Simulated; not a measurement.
# Ga4La, a composed functional: a self-consistent calculation at fixed positions

Program: an electronic-structure code (development build), plane waves with its own PAW datasets. The cell is a known structure type with other elements put in, at an estimated volume. It was generated, and needn't be a real material.

## Input

Lengths are in Å, energies in eV and positions fractional. Keys for the starting density, mixing and convergence are left out.

```yaml
crystal:
  lattice:
    - [0.0, 4.502839, 0.0]
    - [4.502839, 0.0, 0.0]
    - [2.25142, 2.25142, -5.452979]
  atoms:
    - { symbol: Ga, position: [0.38, 0.38, 0.24] }
    - { symbol: Ga, position: [0.62, 0.62, 0.76] }
    - { symbol: La, position: [0.0, 0.0, 0.0] }
    - { symbol: Ga, position: [0.75, 0.25, 0.5] }
    - { symbol: Ga, position: [0.25, 0.75, 0.5] }
kpoints:
  mp_grid: { grid: [4, 4, 4], shift: [0.0, 0.0, 0.5] }
magnetization:
  spin_polarized: false
scf:
  occupations: { method: fermi_dirac }
  lower_state_search: "off"
hamiltonian:
  pseudopotentials: { kind: paw }
  xc: { exchange: { b88: 0.31, slater: 0.69 }, correlation: pbe }
basis:
  ecutwfc: 420
```

## Result

- Free energy: -20934.6425 eV per cell, -4186.9285 eV per atom (its zero depends on the PAW datasets)
- Energy extrapolated to zero smearing: -20934.6051 eV per cell
- Valence electrons: 63
- k-points at the start of the run: 11
- Spin: not polarised

Electrons near each atom are the smooth valence density's integral over a sphere (radii in Å: Ga 1.40, La 1.40). The spheres may overlap, only waves up to 11 Å⁻¹ are summed, and the values aren't ionic charges.

| Atom | Electrons |
|---|---|
| Ga 1 | 12.05 |
| Ga 2 | 12.05 |
| La 3 | 8.03 |
| Ga 4 | 11.97 |
| Ga 5 | 11.97 |

Long-wave Fourier components of the smooth valence density, as its integral over the cell times exp(-iG·r), in electrons:

| h k l | d, Å | Re | Im |
|---|---|---|---|
| 0 0 1 | 5.453 | -13.7 | 0.00 |
| 0 1 0 | 4.162 | -9.24 | 0.00 |
| 0 1 1 | 4.162 | -9.24 | 0.00 |
| 1 0 0 | 4.162 | -9.24 | 0.00 |
| 1 0 1 | 4.162 | -9.24 | 0.00 |
| 1 1 1 | 3.184 | 4.31 | 0.00 |
| 1 -1 0 | 3.184 | 4.31 | 0.00 |
| 0 1 2 | 2.829 | 14.7 | 0.00 |
| 0 1 -1 | 2.829 | 14.7 | 0.00 |
| 1 0 2 | 2.829 | 14.7 | 0.00 |
| 1 0 -1 | 2.829 | 14.7 | 0.00 |
| 1 1 0 | 2.750 | 21.6 | 0.00 |
| 1 1 2 | 2.750 | 21.6 | 0.00 |
| 1 -1 1 | 2.750 | 21.6 | 0.00 |

This state isn't known to be the ground state.
